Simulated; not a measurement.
# N2C4H6, r2SCAN: a self-consistent calculation at fixed positions

Program: an electronic-structure code (development build), plane waves with its own PAW datasets. The cell matches entry 2103497 of the Crystallography Open Database, at 1.016 times its volume per atom.

## Input

Lengths are in Å, energies in eV and positions fractional. Keys for the starting density, mixing and convergence are left out.

```yaml
crystal:
  lattice:
    - [3.109372, 2.65455, 0.0]
    - [3.109372, -2.65455, 0.0]
    - [0.0, 0.0, -7.927465]
  atoms:
    - { symbol: "N", position: [0.438, 0.562, 0.0974] }
    - { symbol: "N", position: [0.562, 0.438, 0.5974] }
    - { symbol: C, position: [0.0776, 0.9224, 0.8757] }
    - { symbol: C, position: [0.9224, 0.0776, 0.3757] }
    - { symbol: C, position: [0.2762, 0.7238, 0.0] }
    - { symbol: C, position: [0.7238, 0.2762, 0.5] }
    - { symbol: H, position: [0.896, 0.104, 0.92] }
    - { symbol: H, position: [0.104, 0.896, 0.42] }
    - { symbol: H, position: [0.236, 0.062, 0.799] }
    - { symbol: H, position: [0.764, 0.938, 0.299] }
    - { symbol: H, position: [0.938, 0.764, 0.799] }
    - { symbol: H, position: [0.062, 0.236, 0.299] }
kpoints:
  mp_grid: { grid: [5, 5, 3], shift: [0.5, 0.5, 0.5] }
magnetization:
  spin_polarized: false
scf:
  occupations: { method: fermi_dirac }
  lower_state_search: "off"
hamiltonian:
  pseudopotentials: { kind: paw }
  xc: r2scan
basis:
  ecutwfc: 500
```

## Result

- Free energy: -1871.6881 eV per cell, -155.9740 eV per atom (its zero depends on the PAW datasets)
- Energy extrapolated to zero smearing: -1871.6881 eV per cell
- Valence electrons: 32
- k-points at the start of the run: 18
- Spin: not polarised

Electrons near each atom are the smooth valence density's integral over a sphere (radii in Å: N 1.02, C 1.06, H 0.66). The spheres may overlap, only waves up to 11 Å⁻¹ are summed, and the values aren't ionic charges.

| Atom | Electrons |
|---|---|
| N 1 | 5.29 |
| N 2 | 5.29 |
| C 3 | 4.75 |
| C 4 | 4.75 |
| C 5 | 4.91 |
| C 6 | 4.91 |
| H 7 | 0.95 |
| H 8 | 0.95 |
| H 9 | 0.83 |
| H 10 | 0.83 |
| H 11 | 0.83 |
| H 12 | 0.83 |

Long-wave Fourier components of the smooth valence density, as its integral over the cell times exp(-iG·r), in electrons:

| h k l | d, Å | Re | Im |
|---|---|---|---|
| 0 1 0 | 4.038 | -0.50 | 0.00 |
| 1 0 0 | 4.038 | -0.50 | 0.00 |
| 0 0 2 | 3.964 | 6.66 | 1.18 |
| 0 1 1 | 3.598 | -0.62 | 8.82 |
| 0 1 -1 | 3.598 | 0.62 | 8.82 |
| 1 0 1 | 3.598 | 0.62 | -8.82 |
| 1 0 -1 | 3.598 | -0.62 | -8.82 |
| 1 1 0 | 3.109 | 17.2 | 0.00 |
| 0 1 2 | 2.829 | -3.17 | 11.2 |
| 0 1 -2 | 2.829 | -3.17 | -11.2 |
| 1 0 2 | 2.829 | -3.17 | 11.2 |
| 1 0 -2 | 2.829 | -3.17 | -11.2 |
| 1 -1 0 | 2.655 | 4.53 | 0.00 |
| 1 -1 1 | 2.517 | 5.84 | 2.59 |

This state isn't known to be the ground state.
